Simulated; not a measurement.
# Si3N6NaSr4, r2SCAN: a self-consistent calculation at fixed positions

Program: an electronic-structure code (development build), plane waves with its own PAW datasets. The cell is disordered. It was generated, and needn't be a real material.

## Input

Lengths are in Å, energies in eV and positions fractional. Keys for the starting density, mixing and convergence are left out.

```yaml
crystal:
  lattice:
    - [6.252067, 0.182975, 1.72339]
    - [0.011855, 7.566771, 0.848238]
    - [0.037578, 0.609099, 5.910519]
  atoms:
    - { symbol: Si, position: [0.221836, 0.41435, 0.129165] }
    - { symbol: Si, position: [0.61219, 0.39174, 0.013271] }
    - { symbol: Si, position: [0.40584, 0.665553, 0.172224] }
    - { symbol: "N", position: [0.74851, 0.350549, 0.56063] }
    - { symbol: "N", position: [0.63217, 0.493196, 0.320087] }
    - { symbol: "N", position: [0.020489, 0.244965, 0.442336] }
    - { symbol: "N", position: [0.360713, 0.636427, 0.723005] }
    - { symbol: "N", position: [0.942187, 0.454861, 0.82069] }
    - { symbol: "N", position: [0.89159, 0.221082, 0.781772] }
    - { symbol: Na, position: [0.572461, 0.902992, 0.726956] }
    - { symbol: Sr, position: [0.052835, 0.887815, 0.813071] }
    - { symbol: Sr, position: [0.9397, 0.6734, 0.402282] }
    - { symbol: Sr, position: [0.376411, 0.040529, 0.234892] }
    - { symbol: Sr, position: [0.323233, 0.297002, 0.668551] }
kpoints:
  mp_grid: { grid: [3, 3, 3], shift: [0.5, 0.5, 0.5] }
magnetization:
  spin_polarized: false
scf:
  occupations: { method: gaussian, width: 0.0117 }
  lower_state_search: "off"
hamiltonian:
  pseudopotentials: { kind: paw }
  xc: r2scan
basis:
  ecutwfc: 500
```

## Result

- Free energy: -19920.6933 eV per cell, -1422.9067 eV per atom (its zero depends on the PAW datasets)
- Energy extrapolated to zero smearing: -19920.6930 eV per cell
- Valence electrons: 91
- k-points at the start of the run: 14
- Spin: not polarised

Electrons near each atom are the smooth valence density's integral over a sphere (radii in Å: Si 1.40, N 1.02, Na 1.40, Sr 1.40). The spheres may overlap, only waves up to 11 Å⁻¹ are summed, and the values aren't ionic charges.

| Atom | Electrons |
|---|---|
| Si 1 | 3.32 |
| Si 2 | 3.20 |
| Si 3 | 3.27 |
| N 4 | 4.44 |
| N 5 | 4.59 |
| N 6 | 4.50 |
| N 7 | 4.41 |
| N 8 | 4.49 |
| N 9 | 4.47 |
| Na 10 | 8.39 |
| Sr 11 | 8.07 |
| Sr 12 | 8.10 |
| Sr 13 | 8.14 |
| Sr 14 | 8.13 |

Long-wave Fourier components of the smooth valence density, as its integral over the cell times exp(-iG·r), in electrons:

| h k l | d, Å | Re | Im |
|---|---|---|---|
| 0 1 0 | 7.440 | -6.26 | -4.48 |
| 1 0 0 | 6.241 | 0.34 | -3.31 |
| 0 0 1 | 5.595 | -9.68 | 13.9 |
| 0 1 1 | 4.989 | 6.09 | 7.59 |
| 1 0 1 | 4.861 | -4.49 | -0.15 |
| 1 1 0 | 4.784 | -4.08 | -7.51 |
| 1 -1 0 | 4.779 | -3.64 | -4.57 |
| 1 1 1 | 4.450 | 1.84 | 6.13 |
| 0 1 -1 | 4.088 | 3.58 | -0.84 |
| 1 -1 1 | 3.773 | -15.1 | -0.44 |
| 0 2 0 | 3.720 | -1.45 | 9.97 |
| 1 0 -1 | 3.703 | -0.90 | -7.19 |
| 1 -1 -1 | 3.509 | 12.6 | 4.33 |
| 0 2 1 | 3.439 | -8.05 | -3.93 |

This state isn't known to be the ground state.
